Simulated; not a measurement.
# Na3O7LaBa2, PBE: a self-consistent calculation at fixed positions

Program: an electronic-structure code (development build), plane waves with its own PAW datasets. The cell is a slab in vacuum. It was generated, and needn't be a real material.

## Input

Lengths are in Å, energies in eV and positions fractional. Keys for the starting density, mixing and convergence are left out.

```yaml
crystal:
  lattice:
    - [5.665298, 0.0, 0.0]
    - [0.317916, 12.203933, 0.0]
    - [0.0, 0.0, 18.50860034]
  atoms:
    - { symbol: Na, position: [0.385641, 0.015509, 0.54268926] }
    - { symbol: O, position: [0.606518, 0.992822, 0.46020126] }
    - { symbol: La, position: [0.865922, 0.508497, 0.53815539] }
    - { symbol: O, position: [0.082395, 0.357735, 0.46521728] }
    - { symbol: O, position: [0.128068, 0.642536, 0.46521259] }
    - { symbol: O, position: [0.637963, 0.36716, 0.45544625] }
    - { symbol: O, position: [0.619873, 0.651428, 0.46335044] }
    - { symbol: Na, position: [0.347917, 0.356636, 0.54263534] }
    - { symbol: Na, position: [0.339034, 0.650105, 0.54455375] }
    - { symbol: O, position: [0.333871, 0.173249, 0.54128268] }
    - { symbol: O, position: [0.319167, 0.850155, 0.53783109] }
    - { symbol: Ba, position: [0.85653, 0.200897, 0.53994955] }
    - { symbol: Ba, position: [0.843783, 0.827934, 0.53551024] }
kpoints:
  mp_grid: { grid: [3, 2, 1], shift: [0.0, 0.0, 0.0] }
magnetization:
  spin_polarized: false
scf:
  occupations: { method: fermi_dirac }
hamiltonian:
  pseudopotentials: { kind: paw }
  xc: pbe
basis:
  ecutwfc: 420
efield:
  axis: 3
  dipole_correction: true
```

## Result

- Free energy: -26569.6478 eV per cell, -2043.8191 eV per atom (its zero depends on the PAW datasets)
- Energy extrapolated to zero smearing: -26569.3508 eV per cell
- Valence electrons: 100
- k-points at the start of the run: 4
- Spin: not polarised

Electrons near each atom are the smooth valence density's integral over a sphere (radii in Å: Na 1.40, O 0.95, La 1.40, Ba 1.40). The spheres may overlap, only waves up to 11 Å⁻¹ are summed, and the values aren't ionic charges.

| Atom | Electrons |
|---|---|
| Na 1 | 9.03 |
| O 2 | 5.32 |
| La 3 | 8.17 |
| O 4 | 5.36 |
| O 5 | 5.36 |
| O 6 | 5.30 |
| O 7 | 5.33 |
| Na 8 | 8.59 |
| Na 9 | 8.81 |
| O 10 | 5.48 |
| O 11 | 5.42 |
| Ba 12 | 7.34 |
| Ba 13 | 7.33 |

Long-wave Fourier components of the smooth valence density, as its integral over the cell times exp(-iG·r), in electrons:

| h k l | d, Å | Re | Im |
|---|---|---|---|
| 0 0 1 | 18.509 | -95.4 | 9.47 |
| 0 1 0 | 12.204 | -7.54 | -0.48 |
| 0 1 1 | 10.188 | 7.69 | 2.78 |
| 0 1 -1 | 10.188 | 6.63 | -2.12 |
| 0 0 2 | 9.254 | 82.5 | -17.0 |
| 0 1 2 | 7.374 | -7.16 | -4.69 |
| 0 1 -2 | 7.374 | -5.22 | 4.83 |
| 0 0 3 | 6.170 | -64.1 | 21.7 |
| 0 2 0 | 6.102 | -2.81 | 1.13 |
| 0 2 1 | 5.795 | 3.43 | -2.27 |
| 0 2 -1 | 5.795 | 1.94 | 0.11 |
| 1 0 0 | 5.663 | -10.6 | -7.30 |
| 0 1 3 | 5.506 | 6.17 | 6.08 |
| 0 1 -3 | 5.506 | 3.64 | -7.26 |

This state isn't known to be the ground state.
